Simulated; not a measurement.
# Bi2As2S8, PBE with spin-orbit coupling: a self-consistent calculation at fixed positions

Program: an electronic-structure code (development build), plane waves with its own PAW datasets. The cell is a known structure type with other elements put in, then strained and with its atoms displaced. It was generated, and needn't be a real material.

## Input

Lengths are in Å, energies in eV and positions fractional. Keys for the starting density, mixing and convergence are left out.

```yaml
crystal:
  lattice:
    - [-0.021045, 6.026991, 0.033641]
    - [6.069166, -0.021045, -0.051625]
    - [3.08351, 2.964233, -6.833194]
  atoms:
    - { symbol: Bi, position: [0.49815, 0.500754, 0.000379] }
    - { symbol: Bi, position: [0.243021, 0.746587, 0.5001] }
    - { symbol: As, position: [0.010476, 0.999968, 0.998274] }
    - { symbol: As, position: [0.747494, 0.251083, 0.502389] }
    - { symbol: S, position: [0.230503, 0.293178, 0.833263] }
    - { symbol: S, position: [0.0397, 0.179908, 0.340709] }
    - { symbol: S, position: [0.921505, 0.869689, 0.839143] }
    - { symbol: S, position: [0.617267, 0.484297, 0.33623] }
    - { symbol: S, position: [0.523538, 0.961017, 0.658699] }
    - { symbol: S, position: [0.706198, 0.064889, 0.162708] }
    - { symbol: S, position: [0.824239, 0.389628, 0.656974] }
    - { symbol: S, position: [0.124152, 0.774025, 0.159776] }
kpoints:
  mp_grid: { grid: [3, 3, 3], shift: [0.5, 0.0, 0.0] }
magnetization:
  noncollinear: true
  spin_orbit: true
scf:
  occupations: { method: fermi_dirac }
hamiltonian:
  pseudopotentials: { kind: paw_fr }
  xc: pbe
basis:
  ecutwfc: 420
```

## Result

- Free energy: -41796.0094 eV per cell, -3483.0008 eV per atom (its zero depends on the PAW datasets)
- Energy extrapolated to zero smearing: -41795.9861 eV per cell
- Valence electrons: 108
- k-points at the start of the run: 14
- Spin: spinor wavefunctions, with every site's spin moment under 0.01 μB

Electrons near each atom are the smooth valence density's integral over a sphere (radii in Å: Bi 1.40, As 1.40, S 1.32). The spheres may overlap, only waves up to 11 Å⁻¹ are summed, and the values aren't ionic charges.

| Atom | Electrons |
|---|---|
| Bi 1 | 12.56 |
| Bi 2 | 12.57 |
| As 3 | 16.26 |
| As 4 | 16.19 |
| S 5 | 5.79 |
| S 6 | 5.67 |
| S 7 | 5.64 |
| S 8 | 5.69 |
| S 9 | 5.81 |
| S 10 | 5.59 |
| S 11 | 5.71 |
| S 12 | 5.96 |

Long-wave Fourier components of the smooth valence density, as its integral over the cell times exp(-iG·r), in electrons:

| h k l | d, Å | Re | Im |
|---|---|---|---|
| 0 0 1 | 6.823 | -0.30 | 0.28 |
| 0 1 1 | 5.580 | 7.11 | 6.49 |
| 1 0 0 | 5.536 | 6.71 | 5.81 |
| 0 1 0 | 5.510 | 6.04 | -5.95 |
| 1 0 1 | 5.490 | 5.77 | -6.89 |
| 1 -1 0 | 4.291 | 0.47 | -0.95 |
| 1 1 1 | 4.262 | 0.01 | -1.51 |
| 0 1 2 | 3.670 | 3.90 | -3.93 |
| 1 -1 -1 | 3.666 | 43.2 | -0.10 |
| 1 0 -1 | 3.650 | 4.13 | -5.30 |
| 1 1 2 | 3.621 | 42.9 | -0.04 |
| 1 0 2 | 3.611 | 4.96 | 3.67 |
| 0 1 -1 | 3.610 | 4.47 | 4.66 |
| 1 1 0 | 3.608 | 41.8 | 0.24 |

This state isn't known to be the ground state.
